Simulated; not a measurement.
# O4Zr2Fe2Cl2, PBE: a self-consistent calculation at fixed positions

Program: an electronic-structure code (development build), plane waves with its own PAW datasets. The cell is a known structure type with other elements put in, then strained and with its atoms displaced. It was generated, and needn't be a real material.

## Input

Lengths are in Å, energies in eV and positions fractional. Keys for the starting density, mixing and convergence are left out.

```yaml
crystal:
  lattice:
    - [-0.041037, 3.790112, -0.048018]
    - [4.8852, -1.948651, -0.044171]
    - [2.098759, 0.0844, -8.482514]
  atoms:
    - { symbol: O, position: [0.67658, 0.32764, 0.939093] }
    - { symbol: O, position: [0.357813, 0.639483, 0.063069] }
    - { symbol: Zr, position: [0.680289, 0.237939, 0.717992] }
    - { symbol: Zr, position: [0.398146, 0.745108, 0.293966] }
    - { symbol: Fe, position: [0.120645, 0.294622, 0.024832] }
    - { symbol: Fe, position: [0.866925, 0.720969, 0.987945] }
    - { symbol: Cl, position: [0.331844, 0.663267, 0.608921] }
    - { symbol: Cl, position: [0.581518, 0.332514, 0.369405] }
    - { symbol: O, position: [0.038165, 0.016313, 0.848535] }
    - { symbol: O, position: [0.896177, 0.917491, 0.180116] }
kpoints:
  mp_grid: { grid: [5, 4, 2], shift: [0.0, 0.0, 0.0] }
magnetization:
  spin_polarized: false
scf:
  occupations: { method: fermi_dirac }
  lower_state_search: "off"
hamiltonian:
  pseudopotentials: { kind: paw }
  xc: pbe
basis:
  ecutwfc: 420
```

## Result

- Free energy: -21759.4612 eV per cell, -2175.9461 eV per atom (its zero depends on the PAW datasets)
- Energy extrapolated to zero smearing: -21759.2496 eV per cell
- Valence electrons: 94
- k-points at the start of the run: 22
- Spin: not polarised

Electrons near each atom are the smooth valence density's integral over a sphere (radii in Å: O 0.95, Zr 1.40, Fe 1.40, Cl 1.28). The spheres may overlap, only waves up to 11 Å⁻¹ are summed, and the values aren't ionic charges.

| Atom | Electrons |
|---|---|
| O 1 | 5.68 |
| O 2 | 5.75 |
| Zr 3 | 9.97 |
| Zr 4 | 10.28 |
| Fe 5 | 16.31 |
| Fe 6 | 16.90 |
| Cl 7 | 6.27 |
| Cl 8 | 6.28 |
| O 9 | 5.78 |
| O 10 | 5.74 |

Long-wave Fourier components of the smooth valence density, as its integral over the cell times exp(-iG·r), in electrons:

| h k l | d, Å | Re | Im |
|---|---|---|---|
| 0 0 1 | 8.450 | 32.4 | -2.24 |
| 0 1 0 | 4.705 | -7.21 | 1.71 |
| 0 1 1 | 4.642 | 10.7 | 1.61 |
| 0 0 2 | 4.225 | 14.5 | -0.05 |
| 0 1 -1 | 3.728 | -14.6 | -2.05 |
| 0 1 2 | 3.636 | -10.9 | 2.76 |
| 1 -1 0 | 3.548 | 6.66 | 4.74 |
| 1 0 0 | 3.481 | 6.51 | 3.52 |
| 1 0 1 | 3.361 | 14.8 | 6.80 |
| 1 -1 -1 | 3.359 | 8.61 | 5.85 |
| 1 -1 1 | 3.191 | 26.1 | -4.17 |
| 1 0 -1 | 3.093 | 27.9 | -0.43 |
| 1 0 2 | 2.857 | 7.53 | -4.85 |
| 1 -1 -2 | 2.819 | -1.64 | -1.41 |

This state isn't known to be the ground state.
